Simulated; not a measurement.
# SnMnF6, PBE with spin-orbit coupling: a self-consistent calculation at fixed positions

Program: an electronic-structure code (development build), plane waves with its own PAW datasets. The cell is strained, with displaced atoms. It was generated, and needn't be a real material.

## Input

Lengths are in Å, energies in eV and positions fractional. Keys for the starting density, mixing and convergence are left out.

```yaml
crystal:
  lattice:
    - [2.676042, 4.690172, -0.047074]
    - [-2.538742, 4.610902, 0.011178]
    - [-0.096502, -3.118409, 4.568208]
  atoms:
    - { symbol: Sn, position: [0.060369, 0.017254, 0.011577] }
    - { symbol: Mn, position: [0.499038, 0.520899, 0.520052], spin: 4.5, spin_axis: [0.03352, -0.98736, 0.15491] }
    - { symbol: F, position: [0.471137, 0.769483, 0.293718] }
    - { symbol: F, position: [0.077665, 0.422976, 0.292442] }
    - { symbol: F, position: [0.858028, 0.979827, 0.245385] }
    - { symbol: F, position: [0.573298, 0.205004, 0.792581] }
    - { symbol: F, position: [0.969005, 0.525764, 0.717928] }
    - { symbol: F, position: [0.203306, 0.027487, 0.740108] }
kpoints:
  mp_grid: { grid: [4, 4, 4], shift: [0.0, 0.5, 0.0] }
magnetization:
  noncollinear: true
  spin_orbit: true
scf:
  occupations: { method: fermi_dirac }
hamiltonian:
  pseudopotentials: { kind: paw_fr }
  xc: pbe
basis:
  ecutwfc: 420
```

## Result

- Free energy: -14775.1134 eV per cell, -1846.8892 eV per atom (its zero depends on the PAW datasets)
- Energy extrapolated to zero smearing: -14775.1127 eV per cell
- Valence electrons: 71
- k-points at the start of the run: 64
- Spin: spinor wavefunctions
- Total spin moment of the cell: about (0.2, -4.9, 0.8) μB

Electrons near each atom are the smooth valence density's integral over a sphere (radii in Å: Sn 1.40, Mn 1.40, F 0.96). The spheres may overlap, only waves up to 11 Å⁻¹ are summed, and the values aren't ionic charges. The spin moments are the program's own, under a smooth weight round each atom that overlaps its neighbours', so an atom can show some of a neighbour's spin and they needn't add up to the total.

| Atom | Electrons | Spin moment (x, y, z), μB |
|---|---|---|
| Sn 1 | 12.22 | 0.00, -0.01, 0.00 |
| Mn 2 | 13.62 | 0.14, -4.25, 0.67 |
| F 3 | 6.67 | 0.01, -0.14, 0.02 |
| F 4 | 6.71 | 0.00, -0.12, 0.02 |
| F 5 | 6.63 | 0.00, -0.03, 0.01 |
| F 6 | 6.63 | 0.00, -0.04, 0.01 |
| F 7 | 6.62 | 0.00, -0.11, 0.02 |
| F 8 | 6.65 | 0.00, -0.08, 0.01 |

Long-wave Fourier components of the smooth valence density, as its integral over the cell times exp(-iG·r), in electrons:

| h k l | d, Å | Re | Im |
|---|---|---|---|
| 0 0 1 | 4.555 | -5.00 | 0.87 |
| 1 1 -1 | 4.411 | 0.60 | 1.89 |
| 1 0 0 | 4.334 | 3.06 | -4.86 |
| 0 1 0 | 4.285 | 1.27 | -1.47 |
| 1 0 -1 | 3.861 | 15.0 | 1.61 |
| 1 1 0 | 3.831 | 12.9 | -6.87 |
| 0 1 -1 | 3.726 | 13.8 | -3.03 |
| 1 1 -2 | 2.763 | 21.9 | -0.18 |
| 0 1 1 | 2.739 | 27.2 | -5.86 |
| 1 0 1 | 2.714 | 16.7 | -3.42 |
| 2 1 -1 | 2.700 | -2.52 | -2.43 |
| 1 2 -1 | 2.630 | 1.71 | -2.95 |
| 1 -1 0 | 2.606 | 9.66 | 1.88 |
| 1 0 -2 | 2.375 | -7.38 | 1.57 |

This state isn't known to be the ground state.
